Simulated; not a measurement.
# GeF6Na, PBE: a self-consistent calculation at fixed positions

Program: an electronic-structure code (development build), plane waves with its own PAW datasets. The cell is a known structure type with other elements put in, then strained and with its atoms displaced. It was generated, and needn't be a real material.

## Input

Lengths are in Å, energies in eV and positions fractional. Keys for the starting density, mixing and convergence are left out.

```yaml
crystal:
  lattice:
    - [0.010007, 4.076225, 4.085826]
    - [4.035831, 0.080196, 4.015638]
    - [4.022786, 3.992992, 0.09324]
  atoms:
    - { symbol: Ge, position: [0.042016, 0.999046, 0.954593] }
    - { symbol: F, position: [0.834342, 0.18044, 0.200092] }
    - { symbol: F, position: [0.250852, 0.777862, 0.214414] }
    - { symbol: F, position: [0.166255, 0.782089, 0.838073] }
    - { symbol: F, position: [0.765697, 0.285334, 0.776751] }
    - { symbol: F, position: [0.216444, 0.221009, 0.769903] }
    - { symbol: F, position: [0.785305, 0.792372, 0.207701] }
    - { symbol: Na, position: [0.493745, 0.507366, 0.483286] }
kpoints:
  mp_grid: { grid: [4, 4, 4], shift: [0.5, 0.5, 0.5] }
magnetization:
  spin_polarized: false
scf:
  occupations: { method: fermi_dirac }
  lower_state_search: "off"
hamiltonian:
  pseudopotentials: { kind: paw }
  xc: pbe
basis:
  ecutwfc: 420
```

## Result

- Free energy: -10627.8319 eV per cell, -1328.4790 eV per atom (its zero depends on the PAW datasets)
- Energy extrapolated to zero smearing: -10627.7039 eV per cell
- Valence electrons: 65
- k-points at the start of the run: 32
- Spin: not polarised

Electrons near each atom are the smooth valence density's integral over a sphere (radii in Å: Ge 1.40, F 0.96, Na 1.40). The spheres may overlap, only waves up to 11 Å⁻¹ are summed, and the values aren't ionic charges.

| Atom | Electrons |
|---|---|
| Ge 1 | 18.24 |
| F 2 | 6.71 |
| F 3 | 6.68 |
| F 4 | 7.18 |
| F 5 | 6.66 |
| F 6 | 6.89 |
| F 7 | 6.64 |
| Na 8 | 8.42 |

Long-wave Fourier components of the smooth valence density, as its integral over the cell times exp(-iG·r), in electrons:

| h k l | d, Å | Re | Im |
|---|---|---|---|
| 1 1 1 | 4.698 | 12.9 | -1.17 |
| 1 0 0 | 4.683 | 13.0 | -3.31 |
| 0 1 0 | 4.574 | 10.1 | 0.82 |
| 0 0 1 | 4.554 | 13.4 | 1.95 |
| 0 1 1 | 4.024 | 32.8 | 1.82 |
| 1 1 0 | 4.002 | 30.3 | -3.91 |
| 1 0 1 | 3.992 | 30.3 | 0.88 |
| 2 1 1 | 2.886 | 6.32 | 1.24 |
| 1 2 1 | 2.846 | 6.44 | -4.35 |
| 1 -1 0 | 2.835 | 8.46 | -2.26 |
| 1 1 2 | 2.833 | 8.01 | 8.05 |
| 1 0 -1 | 2.829 | 9.04 | -6.12 |
| 0 1 -1 | 2.770 | 5.67 | 2.31 |
| 2 2 1 | 2.445 | -0.95 | -3.62 |

This state isn't known to be the ground state.
